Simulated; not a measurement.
# La6I6Ru2, PBE: a self-consistent calculation at fixed positions

Program: an electronic-structure code (development build), plane waves with its own PAW datasets. The cell matches entry 4319190 of the Crystallography Open Database, at 1.006 times its volume per atom.

## Input

Lengths are in Å, energies in eV and positions fractional. Keys for the starting density, mixing and convergence are left out.

```yaml
crystal:
  lattice:
    - [9.36046511, 0.0, 0.0]
    - [0.0, 4.35502577, 0.0]
    - [-0.74684349, 0.0, 12.49706751]
  atoms:
    - { symbol: La, position: [0.09766, 0.25, 0.89152] }
    - { symbol: La, position: [0.90234, 0.75, 0.10848] }
    - { symbol: La, position: [0.12057, 0.25, 0.33723] }
    - { symbol: La, position: [0.87943, 0.75, 0.66277] }
    - { symbol: La, position: [0.31863, 0.75, 0.12271] }
    - { symbol: La, position: [0.68137, 0.25, 0.87729] }
    - { symbol: I, position: [0.39138, 0.75, 0.86265] }
    - { symbol: I, position: [0.60862, 0.25, 0.13735] }
    - { symbol: I, position: [0.3774, 0.75, 0.38335] }
    - { symbol: I, position: [0.6226, 0.25, 0.61665] }
    - { symbol: I, position: [0.1377, 0.25, 0.61825] }
    - { symbol: I, position: [0.8623, 0.75, 0.38175] }
    - { symbol: Ru, position: [0.1144, 0.25, 0.12623] }
    - { symbol: Ru, position: [0.8856, 0.75, 0.87377] }
kpoints:
  mp_grid: { grid: [2, 4, 2], shift: [0.0, 0.5, 0.5] }
magnetization:
  spin_polarized: true
scf:
  occupations: { method: fermi_dirac }
hamiltonian:
  pseudopotentials: { kind: paw }
  xc: pbe
basis:
  ecutwfc: 420
```

## Result

- Free energy: -94351.1206 eV per cell, -6739.3658 eV per atom (its zero depends on the PAW datasets)
- Energy extrapolated to zero smearing: -94351.0469 eV per cell
- Valence electrons: 200
- k-points at the start of the run: 4
- Spin: collinear, with every site's spin moment under 0.01 μB

Electrons near each atom are the smooth valence density's integral over a sphere (radii in Å: La 1.40, I 1.40, Ru 1.40). The spheres may overlap, only waves up to 11 Å⁻¹ are summed, and the values aren't ionic charges.

| Atom | Electrons |
|---|---|
| La 1 | 8.27 |
| La 2 | 8.27 |
| La 3 | 8.30 |
| La 4 | 8.30 |
| La 5 | 8.25 |
| La 6 | 8.25 |
| I 7 | 15.13 |
| I 8 | 15.13 |
| I 9 | 15.13 |
| I 10 | 15.13 |
| I 11 | 15.12 |
| I 12 | 15.12 |
| Ru 13 | 15.31 |
| Ru 14 | 15.31 |

Long-wave Fourier components of the smooth valence density, as its integral over the cell times exp(-iG·r), in electrons:

| h k l | d, Å | Re | Im |
|---|---|---|---|
| 0 0 1 | 12.497 | 14.6 | 0.00 |
| 1 0 0 | 9.344 | 17.8 | 0.00 |
| 1 0 -1 | 7.707 | 14.5 | 0.00 |
| 1 0 1 | 7.278 | -11.8 | 0.00 |
| 0 0 2 | 6.248 | -3.16 | 0.00 |
| 1 0 -2 | 5.343 | -1.77 | 0.00 |
| 1 0 2 | 5.057 | 1.29 | 0.00 |
| 2 0 0 | 4.672 | 1.92 | 0.00 |
| 2 0 -1 | 4.464 | 4.24 | 0.00 |
| 2 0 1 | 4.293 | 6.15 | 0.00 |
| 0 0 3 | 4.166 | -10.7 | 0.00 |
| 0 1 1 | 4.112 | 2.99 | 0.00 |
| 0 1 -1 | 4.112 | -2.99 | 0.00 |
| 1 1 0 | 3.947 | -5.89 | 0.00 |

This state isn't known to be the ground state.
